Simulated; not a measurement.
# La2Ir2Ru6, a composed functional +U: a self-consistent calculation at fixed positions

Program: an electronic-structure code (development build), plane waves with its own PAW datasets. The cell is a known structure type with other elements put in, at an estimated volume. It was generated, and needn't be a real material.

## Input

Lengths are in Å, energies in eV and positions fractional. Keys for the starting density, mixing and convergence are left out.

```yaml
crystal:
  lattice:
    - [3.591202, 0.0, 0.0]
    - [1.795601, -5.657348, 0.0]
    - [0.0, 0.0, -8.357485]
  atoms:
    - { symbol: La, position: [0.25019, 0.49962, 0.75] }
    - { symbol: La, position: [0.74981, 0.50038, 0.25] }
    - { symbol: Ir, position: [0.0, 0.0, 0.0], spin: 1.0 }
    - { symbol: Ir, position: [0.0, 0.0, 0.5], spin: 1.0 }
    - { symbol: Ru, position: [0.92539, 0.14922, 0.75], spin: -2.0 }
    - { symbol: Ru, position: [0.07461, 0.85078, 0.25], spin: -2.0 }
    - { symbol: Ru, position: [0.62679, 0.74642, 0.94954], spin: -2.0 }
    - { symbol: Ru, position: [0.37321, 0.25358, 0.44954], spin: -2.0 }
    - { symbol: Ru, position: [0.37321, 0.25358, 0.05046], spin: -2.0 }
    - { symbol: Ru, position: [0.62679, 0.74642, 0.55046], spin: 2.0 }
kpoints:
  mp_grid: { grid: [5, 3, 2], shift: [0.0, 0.5, 0.0] }
magnetization:
  spin_polarized: true
scf:
  occupations: { method: fermi_dirac, width: 0.0832 }
hamiltonian:
  pseudopotentials: { kind: paw }
  xc: { exchange: r2scan, correlation: pbe }
  hubbard:
    sites: [{ species: Ir, l: d, u_eff: 2.12 }]
    projectors: all-electron-ortho-atomic
basis:
  ecutwfc: 500
```

## Result

- Free energy: -71745.9324 eV per cell, -7174.5932 eV per atom (its zero depends on the PAW datasets)
- Energy extrapolated to zero smearing: -71745.8040 eV per cell
- Valence electrons: 152
- k-points at the start of the run: 16
- Spin: collinear, with every site's spin moment under 0.01 μB

Electrons near each atom are the smooth valence density's integral over a sphere (radii in Å: La 1.40, Ir 1.40, Ru 1.40). The spheres may overlap, only waves up to 11 Å⁻¹ are summed, and the values aren't ionic charges.

| Atom | Electrons |
|---|---|
| La 1 | 8.73 |
| La 2 | 8.73 |
| Ir 3 | 17.12 |
| Ir 4 | 17.12 |
| Ru 5 | 15.73 |
| Ru 6 | 15.73 |
| Ru 7 | 15.53 |
| Ru 8 | 15.53 |
| Ru 9 | 15.53 |
| Ru 10 | 15.53 |

Long-wave Fourier components of the smooth valence density, as its integral over the cell times exp(-iG·r), in electrons:

| h k l | d, Å | Re | Im |
|---|---|---|---|
| 0 1 0 | 5.657 | 27.8 | 0.00 |
| 0 1 1 | 4.685 | 4.79 | 0.00 |
| 0 1 -1 | 4.685 | -4.79 | 0.00 |
| 0 0 2 | 4.179 | 27.6 | 0.00 |
| 1 0 0 | 3.423 | 11.3 | 0.00 |
| 1 1 0 | 3.423 | 11.3 | 0.00 |
| 0 1 2 | 3.361 | 18.3 | 0.00 |
| 0 1 -2 | 3.361 | 18.3 | 0.00 |
| 1 0 1 | 3.168 | -9.48 | 0.00 |
| 1 0 -1 | 3.168 | 9.48 | 0.00 |
| 1 1 1 | 3.168 | 9.48 | 0.00 |
| 1 1 -1 | 3.168 | -9.48 | 0.00 |
| 0 2 0 | 2.829 | -16.3 | 0.00 |
| 0 2 1 | 2.679 | 16.8 | 0.00 |

This state isn't known to be the ground state.
